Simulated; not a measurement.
# Au4Se8Na4, a composed functional: a self-consistent calculation at fixed positions

Program: an electronic-structure code (development build), plane waves with its own PAW datasets. The cell is strained, with displaced atoms. It was generated, and needn't be a real material.

## Input

Lengths are in Å, energies in eV and positions fractional. Keys for the starting density, mixing and convergence are left out.

```yaml
crystal:
  lattice:
    - [6.99564, 0.026003, -0.112605]
    - [0.031147, 8.366791, 0.019536]
    - [-1.872033, 0.008566, 6.74588]
  atoms:
    - { symbol: Au, position: [0.262181, 0.662232, 0.037876] }
    - { symbol: Au, position: [0.790935, 0.141575, 0.524998] }
    - { symbol: Au, position: [0.797003, 0.375282, 0.028058] }
    - { symbol: Au, position: [0.201251, 0.870952, 0.490881] }
    - { symbol: Se, position: [0.415195, 0.813346, 0.270573] }
    - { symbol: Se, position: [0.600663, 0.319917, 0.253325] }
    - { symbol: Se, position: [0.640421, 0.174485, 0.782573] }
    - { symbol: Se, position: [0.434527, 0.667642, 0.743183] }
    - { symbol: Na, position: [0.336654, 0.37886, 0.498032] }
    - { symbol: Na, position: [0.710217, 0.871295, 0.981086] }
    - { symbol: Na, position: [0.711292, 0.646325, 0.544945] }
    - { symbol: Na, position: [0.286836, 0.129039, 0.988954] }
    - { symbol: Se, position: [0.004406, 0.567999, 0.25371] }
    - { symbol: Se, position: [0.022942, 0.09119, 0.26782] }
    - { symbol: Se, position: [0.013682, 0.390976, 0.788797] }
    - { symbol: Se, position: [0.910277, 0.931286, 0.715934] }
kpoints:
  mp_grid: { grid: [3, 2, 3], shift: [0.0, 0.5, 0.5] }
magnetization:
  spin_polarized: false
scf:
  occupations: { method: fermi_dirac }
  lower_state_search: "off"
hamiltonian:
  pseudopotentials: { kind: paw }
  xc: { exchange: pbe, correlation: pbe }
basis:
  ecutwfc: 420
```

## Result

- Free energy: -102299.2083 eV per cell, -6393.7005 eV per atom (its zero depends on the PAW datasets)
- Energy extrapolated to zero smearing: -102299.1449 eV per cell
- Valence electrons: 240
- k-points at the start of the run: 9
- Spin: not polarised

Electrons near each atom are the smooth valence density's integral over a sphere (radii in Å: Au 1.40, Se 1.40, Na 1.40). The spheres may overlap, only waves up to 11 Å⁻¹ are summed, and the values aren't ionic charges.

| Atom | Electrons |
|---|---|
| Au 1 | 18.02 |
| Au 2 | 18.13 |
| Au 3 | 18.01 |
| Au 4 | 17.81 |
| Se 5 | 15.51 |
| Se 6 | 15.14 |
| Se 7 | 15.22 |
| Se 8 | 14.97 |
| Na 9 | 8.24 |
| Na 10 | 8.32 |
| Na 11 | 8.33 |
| Na 12 | 8.22 |
| Se 13 | 14.93 |
| Se 14 | 14.94 |
| Se 15 | 14.88 |
| Se 16 | 15.23 |

Long-wave Fourier components of the smooth valence density, as the integral over the cell of the density times exp(-iG·r), in electrons:

| h k l | d, Å | Re | Im |
|---|---|---|---|
| 0 1 0 | 8.367 | 1.74 | -2.64 |
| 0 0 1 | 6.715 | -1.68 | -2.46 |
| 1 0 0 | 6.711 | 12.0 | 11.1 |
| 1 0 -1 | 5.605 | 15.7 | 2.36 |
| 1 1 0 | 5.256 | 55.2 | -7.67 |
| 0 1 1 | 5.249 | -21.5 | 2.55 |
| 0 1 -1 | 5.225 | -27.2 | -12.4 |
| 1 -1 0 | 5.213 | -42.9 | 17.2 |
| 1 1 -1 | 4.663 | -1.26 | -1.87 |
| 1 -1 -1 | 4.650 | 5.23 | -9.32 |
| 1 0 1 | 4.191 | -21.1 | -1.47 |
| 0 2 0 | 4.183 | -19.1 | 0.73 |
| 1 1 1 | 3.759 | -33.7 | -10.6 |
| 1 -1 1 | 3.735 | -45.6 | 14.5 |

This state isn't known to be the ground state.
